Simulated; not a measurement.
# ScGe2, HSE06: a self-consistent calculation at fixed positions

Program: an electronic-structure code (development build), plane waves with its own PAW datasets. The cell is a known structure type with other elements put in, at an estimated volume. It was generated, and needn't be a real material.

## Input

Lengths are in Å, energies in eV and positions fractional. Keys for the starting density, mixing and convergence are left out.

```yaml
crystal:
  lattice:
    - [1.894776, 3.281845, 0.0]
    - [-1.894776, 3.281845, 0.0]
    - [0.0, 0.0, 4.006985]
  atoms:
    - { symbol: Sc, position: [0.0, 0.0, 0.0] }
    - { symbol: Ge, position: [0.3333, 0.3334, 0.5] }
    - { symbol: Ge, position: [0.6666, 0.6667, 0.5] }
kpoints:
  mp_grid: { grid: [4, 4, 3], shift: [0, 0, 0] }
magnetization:
  spin_polarized: false
scf:
  occupations: { method: fermi_dirac }
hamiltonian:
  pseudopotentials: { kind: paw }
  xc: hse06
basis:
  ecutwfc: 420
```

## Result

The hybrid ran on the mesh above. Its free energy and density were then corrected to a 6×6×5 mesh, by adding the change that a PBE run showed between the two meshes.

- Free energy: -10727.0124 eV per cell, -3575.6708 eV per atom (its zero depends on the PAW datasets)
- Valence electrons: 39
- k-points at the start of the run: 14
- Spin: not polarised

Electrons near each atom are the smooth valence density's integral over a sphere (radii in Å: Sc 1.40, Ge 1.40). The spheres may overlap, only waves up to 11 Å⁻¹ are summed, and the values aren't ionic charges.

| Atom | Electrons |
|---|---|
| Sc 1 | 9.53 |
| Ge 2 | 13.77 |
| Ge 3 | 13.77 |

Long-wave Fourier components of the smooth valence density, as its integral over the cell times exp(-iG·r), in electrons:

| h k l | d, Å | Re | Im |
|---|---|---|---|
| 0 0 1 | 4.007 | -14.5 | 0.00 |
| 0 1 0 | 3.282 | -3.45 | 0.00 |
| 1 0 0 | 3.282 | -3.45 | 0.00 |
| 1 1 0 | 3.282 | -3.44 | 0.00 |
| 0 1 1 | 2.539 | 14.1 | 0.00 |
| 0 1 -1 | 2.539 | 14.1 | 0.00 |
| 1 0 1 | 2.539 | 14.1 | 0.00 |
| 1 0 -1 | 2.539 | 14.1 | 0.00 |
| 1 1 1 | 2.539 | 14.1 | 0.00 |
| 1 1 -1 | 2.539 | 14.1 | 0.00 |
| 0 0 2 | 2.003 | 18.6 | 0.00 |
| 1 -1 0 | 1.895 | 17.7 | 0.01 |
| 1 2 0 | 1.895 | 17.7 | 0.00 |
| 2 1 0 | 1.895 | 17.7 | 0.00 |

This state isn't known to be the ground state.
